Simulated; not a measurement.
# C2Cl2O4Pb2, PBEsol: a self-consistent calculation at fixed positions

Program: an electronic-structure code (development build), plane waves with its own PAW datasets. The cell is strained, with displaced atoms. It was generated, and needn't be a real material.

## Input

Lengths are in Å, energies in eV and positions fractional. Keys for the starting density, mixing and convergence are left out.

```yaml
crystal:
  lattice:
    - [2.954392, 2.875125, -0.072927]
    - [3.029568, -2.951193, -0.101913]
    - [1.141408, -0.057316, -9.460559]
  atoms:
    - { symbol: C, position: [0.639545, 0.37985, 0.490769] }
    - { symbol: C, position: [0.373367, 0.676185, 0.490866] }
    - { symbol: Cl, position: [0.248645, 0.309884, 0.889673] }
    - { symbol: Cl, position: [0.7263, 0.761484, 0.105682] }
    - { symbol: O, position: [0.784968, 0.310217, 0.607232] }
    - { symbol: O, position: [0.66644, 0.192097, 0.395469] }
    - { symbol: O, position: [0.220728, 0.655494, 0.377868] }
    - { symbol: O, position: [0.308212, 0.774857, 0.610357] }
    - { symbol: Pb, position: [0.752926, 0.752522, 0.774134] }
    - { symbol: Pb, position: [0.222069, 0.21013, 0.227274] }
kpoints:
  mp_grid: { grid: [5, 4, 2], shift: [0.5, 0.0, 0.0] }
magnetization:
  spin_polarized: false
scf:
  occupations: { method: methfessel_paxton, width: 0.175 }
  lower_state_search: "off"
hamiltonian:
  pseudopotentials: { kind: paw }
  xc: pbesol
basis:
  ecutwfc: 420
```

## Result

- Free energy: -28369.3623 eV per cell, -2836.9362 eV per atom (its zero depends on the PAW datasets)
- Energy extrapolated to zero smearing: -28369.3623 eV per cell
- Valence electrons: 74
- k-points at the start of the run: 22
- Spin: not polarised

Electrons near each atom are the smooth valence density's integral over a sphere (radii in Å: C 1.06, Cl 1.28, O 0.95, Pb 1.40). The spheres may overlap, only waves up to 11 Å⁻¹ are summed, and the values aren't ionic charges.

| Atom | Electrons |
|---|---|
| C 1 | 5.23 |
| C 2 | 5.25 |
| Cl 3 | 6.16 |
| Cl 4 | 6.15 |
| O 5 | 5.84 |
| O 6 | 5.91 |
| O 7 | 5.86 |
| O 8 | 5.92 |
| Pb 9 | 11.76 |
| Pb 10 | 11.74 |

Long-wave Fourier components of the smooth valence density, as its integral over the cell times exp(-iG·r), in electrons:

| h k l | d, Å | Re | Im |
|---|---|---|---|
| 0 0 1 | 9.423 | -11.3 | -0.53 |
| 0 0 2 | 4.712 | -7.91 | 0.94 |
| 0 1 0 | 4.203 | -4.38 | 0.99 |
| 1 0 0 | 4.102 | -4.86 | -0.06 |
| 0 1 1 | 4.008 | -8.70 | -2.63 |
| 1 0 1 | 3.902 | -7.94 | -0.48 |
| 0 1 -1 | 3.688 | 15.8 | 3.36 |
| 1 0 -1 | 3.635 | 17.4 | 0.13 |
| 0 1 2 | 3.326 | -1.48 | -3.15 |
| 1 0 2 | 3.254 | -1.49 | 0.47 |
| 0 0 3 | 3.141 | -5.16 | -0.30 |
| 0 1 -2 | 2.975 | -7.20 | 1.82 |
| 1 1 0 | 2.959 | -3.23 | -0.82 |
| 1 0 -2 | 2.955 | -7.97 | 2.12 |

This state isn't known to be the ground state.
